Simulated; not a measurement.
# Sn2INi2, a composed functional: a self-consistent calculation at fixed positions

Program: an electronic-structure code (development build), plane waves with its own PAW datasets. The cell is a known structure type with other elements put in, at an estimated volume. It was generated, and needn't be a real material.

## Input

Lengths are in Å, energies in eV and positions fractional. Keys for the starting density, mixing and convergence are left out.

```yaml
crystal:
  lattice:
    - [0.0, 4.663503, 0.0]
    - [4.663503, 0.0, 0.0]
    - [2.331752, 2.331752, -5.333178]
  atoms:
    - { symbol: Sn, position: [0.375, 0.375, 0.25] }
    - { symbol: Sn, position: [0.625, 0.625, 0.75] }
    - { symbol: I, position: [0.0, 0.0, 0.0] }
    - { symbol: Ni, position: [0.75, 0.25, 0.5] }
    - { symbol: Ni, position: [0.25, 0.75, 0.5] }
kpoints:
  mp_grid: { grid: [3, 3, 2], shift: [0, 0, 0] }
magnetization:
  spin_polarized: false
scf:
  occupations: { method: fermi_dirac }
hamiltonian:
  pseudopotentials: { kind: paw }
  xc:
    exchange: pbe
    correlation: pbe
    exx: { coeff: 0.363, omega: 0.199 }
basis:
  ecutwfc: 420
```

## Result

The hybrid ran on the mesh above. Its free energy and density were then corrected to a 4×4×4 mesh, by adding the change that a PBE run showed between the two meshes.

- Free energy: -31251.8589 eV per cell, -6250.3718 eV per atom (its zero depends on the PAW datasets)
- Valence electrons: 81
- k-points at the start of the run: 8
- Spin: not polarised

Electrons near each atom are the smooth valence density's integral over a sphere (radii in Å: Sn 1.40, I 1.40, Ni 1.38). The spheres may overlap, only waves up to 11 Å⁻¹ are summed, and the values aren't ionic charges.

| Atom | Electrons |
|---|---|
| Sn 1 | 12.25 |
| Sn 2 | 12.25 |
| I 3 | 15.01 |
| Ni 4 | 17.41 |
| Ni 5 | 17.41 |

Long-wave Fourier components of the smooth valence density, as its integral over the cell times exp(-iG·r), in electrons:

| h k l | d, Å | Re | Im |
|---|---|---|---|
| 0 0 1 | 5.333 | -18.7 | 0.00 |
| 0 1 0 | 4.273 | -1.74 | 0.00 |
| 0 1 1 | 4.273 | -1.74 | 0.00 |
| 1 0 0 | 4.273 | -1.74 | 0.00 |
| 1 0 1 | 4.273 | -1.74 | 0.00 |
| 1 1 1 | 3.298 | -0.10 | 0.00 |
| 1 -1 0 | 3.298 | -0.13 | 0.00 |
| 0 1 2 | 2.827 | 20.4 | 0.00 |
| 0 1 -1 | 2.827 | 20.4 | 0.00 |
| 1 0 2 | 2.827 | 20.4 | 0.00 |
| 1 0 -1 | 2.827 | 20.4 | 0.00 |
| 1 1 0 | 2.805 | 36.0 | 0.00 |
| 1 1 2 | 2.805 | 36.0 | 0.00 |
| 1 -1 1 | 2.805 | 36.0 | 0.00 |

This state isn't known to be the ground state.
